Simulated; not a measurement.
# SO4Co, HSE06: a self-consistent calculation at fixed positions

Program: an electronic-structure code (development build), plane waves with its own PAW datasets. The cell is a known structure type with other elements put in, at an estimated volume. It was generated, and needn't be a real material.

## Input

Lengths are in Å, energies in eV and positions fractional. Keys for the starting density, mixing and convergence are left out.

```yaml
crystal:
  lattice:
    - [0.0, 3.519548, 3.519548]
    - [3.519548, 0.0, 3.519548]
    - [3.519548, 3.519548, 0.0]
  atoms:
    - { symbol: S, position: [0.0, 0.0, 0.0] }
    - { symbol: O, position: [0.88, 0.88, 0.88] }
    - { symbol: O, position: [0.88, 0.88, 0.36] }
    - { symbol: O, position: [0.36, 0.88, 0.88] }
    - { symbol: O, position: [0.88, 0.36, 0.88] }
    - { symbol: Co, position: [0.75, 0.75, 0.75], spin: 3.0 }
kpoints:
  mp_grid: { grid: [3, 3, 3], shift: [0, 0, 0] }
magnetization:
  spin_polarized: true
scf:
  occupations: { method: fermi_dirac, width: 0.0153 }
hamiltonian:
  pseudopotentials: { kind: paw }
  xc: hse06
basis:
  ecutwfc: 420
```

## Result

The hybrid ran on the mesh above. Its free energy and density were then corrected to a 5×5×5 mesh, by adding the change that a PBE run showed between the two meshes.

- Free energy: -8288.0199 eV per cell, -1381.3367 eV per atom (its zero depends on the PAW datasets)
- Valence electrons: 47
- k-points at the start of the run: 4
- Spin: collinear
- Total spin moment of the cell: about 3.0 μB

Electrons near each atom are the smooth valence density's integral over a sphere (radii in Å: S 1.32, O 0.95, Co 1.39). The spheres may overlap, only waves up to 11 Å⁻¹ are summed, and the values aren't ionic charges. The spin moments are the program's own, from other spheres that don't overlap.

| Atom | Electrons | Spin moment, μB |
|---|---|---|
| S 1 | 10.46 | 0.05 |
| O 2 | 6.26 | 0.06 |
| O 3 | 6.26 | 0.06 |
| O 4 | 6.26 | 0.06 |
| O 5 | 6.26 | 0.06 |
| Co 6 | 20.93 | 2.09 |

Long-wave Fourier components of the smooth valence density, as the integral over the cell of the density times exp(-iG·r), in electrons:

| h k l | d, Å | Re | Im |
|---|---|---|---|
| 0 1 0 | 4.064 | 11.4 | 20.7 |
| 1 0 0 | 4.064 | 11.4 | 20.7 |
| 0 0 1 | 4.064 | 11.4 | 20.7 |
| 1 1 1 | 4.064 | 11.4 | -20.7 |
| 0 1 1 | 3.519 | -9.29 | 0.00 |
| 1 0 1 | 3.519 | -9.29 | 0.00 |
| 1 1 0 | 3.519 | -9.29 | 0.00 |
| 0 1 -1 | 2.489 | 12.8 | 0.00 |
| 1 0 -1 | 2.489 | 12.8 | 0.00 |
| 1 2 1 | 2.489 | 12.8 | 0.00 |
| 1 -1 0 | 2.489 | 12.8 | 0.00 |
| 2 1 1 | 2.489 | 12.8 | 0.00 |
| 1 1 2 | 2.489 | 12.8 | 0.00 |
| 1 2 0 | 2.122 | -3.58 | -5.29 |

This state isn't known to be the ground state. The atoms' spin moments are those before the correction to the finer mesh. A hybrid can settle in a wrong state on a partly filled d or f shell, so these values are doubtful.
